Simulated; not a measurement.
# B2N2, PBE: a self-consistent calculation at fixed positions

Program: an electronic-structure code (development build), plane waves with its own PAW datasets. The cell is a crystal's, with a point defect. It was generated, and needn't be a real material.

## Input

Lengths are in Å, energies in eV and positions fractional. Keys for the starting density, mixing and convergence are left out.

```yaml
crystal:
  lattice:
    - [1.320637, 2.307672, -0.027311]
    - [-1.334012, 2.315394, -0.014031]
    - [-0.021573, -0.038776, 4.327]
  atoms:
    - { symbol: B, position: [0.391797, 0.323159, 0.995694] }
    - { symbol: "N", position: [0.547853, 0.714318, 0.502137] }
    - { symbol: "N", position: [0.361022, 0.344409, 0.349852] }
    - { symbol: B, position: [0.621259, 0.647003, 0.9297] }
kpoints:
  mp_grid: { grid: [8, 8, 4], shift: [0.5, 0.5, 0.5] }
magnetization:
  spin_polarized: false
scf:
  occupations: { method: fermi_dirac }
  lower_state_search: "off"
hamiltonian:
  pseudopotentials: { kind: paw }
  xc: pbe
basis:
  ecutwfc: 420
```

## Result

- Free energy: -1072.5697 eV per cell, -268.1424 eV per atom (its zero depends on the PAW datasets)
- Energy extrapolated to zero smearing: -1072.5548 eV per cell
- Valence electrons: 16
- k-points at the start of the run: 128
- Spin: not polarised

Electrons near each atom are the smooth valence density's integral over a sphere (radii in Å: B 1.15, N 1.02). The spheres may overlap, only waves up to 11 Å⁻¹ are summed, and the values aren't ionic charges.

| Atom | Electrons |
|---|---|
| B 1 | 4.27 |
| N 2 | 4.97 |
| N 3 | 5.12 |
| B 4 | 3.77 |

Long-wave Fourier components of the smooth valence density, as its integral over the cell times exp(-iG·r), in electrons:

| h k l | d, Å | Re | Im |
|---|---|---|---|
| 0 0 1 | 4.326 | -2.27 | -2.18 |
| 1 1 0 | 2.311 | -1.10 | -0.04 |
| 0 1 0 | 2.308 | -2.88 | 0.23 |
| 1 0 0 | 2.296 | -5.26 | -1.11 |
| 0 0 2 | 2.163 | 2.89 | 2.64 |
| 1 1 -1 | 2.054 | -1.46 | 0.55 |
| 1 0 -1 | 2.043 | 3.06 | -0.54 |
| 0 1 -1 | 2.036 | 2.17 | -1.98 |
| 0 1 1 | 2.036 | -1.11 | -0.38 |
| 1 1 1 | 2.023 | 2.34 | 1.51 |
| 1 0 1 | 2.014 | 0.22 | 1.00 |
| 1 1 -2 | 1.594 | 1.18 | -1.36 |
| 1 0 -2 | 1.589 | -2.06 | 1.49 |
| 0 1 -2 | 1.578 | -1.21 | 2.20 |

This state isn't known to be the ground state.
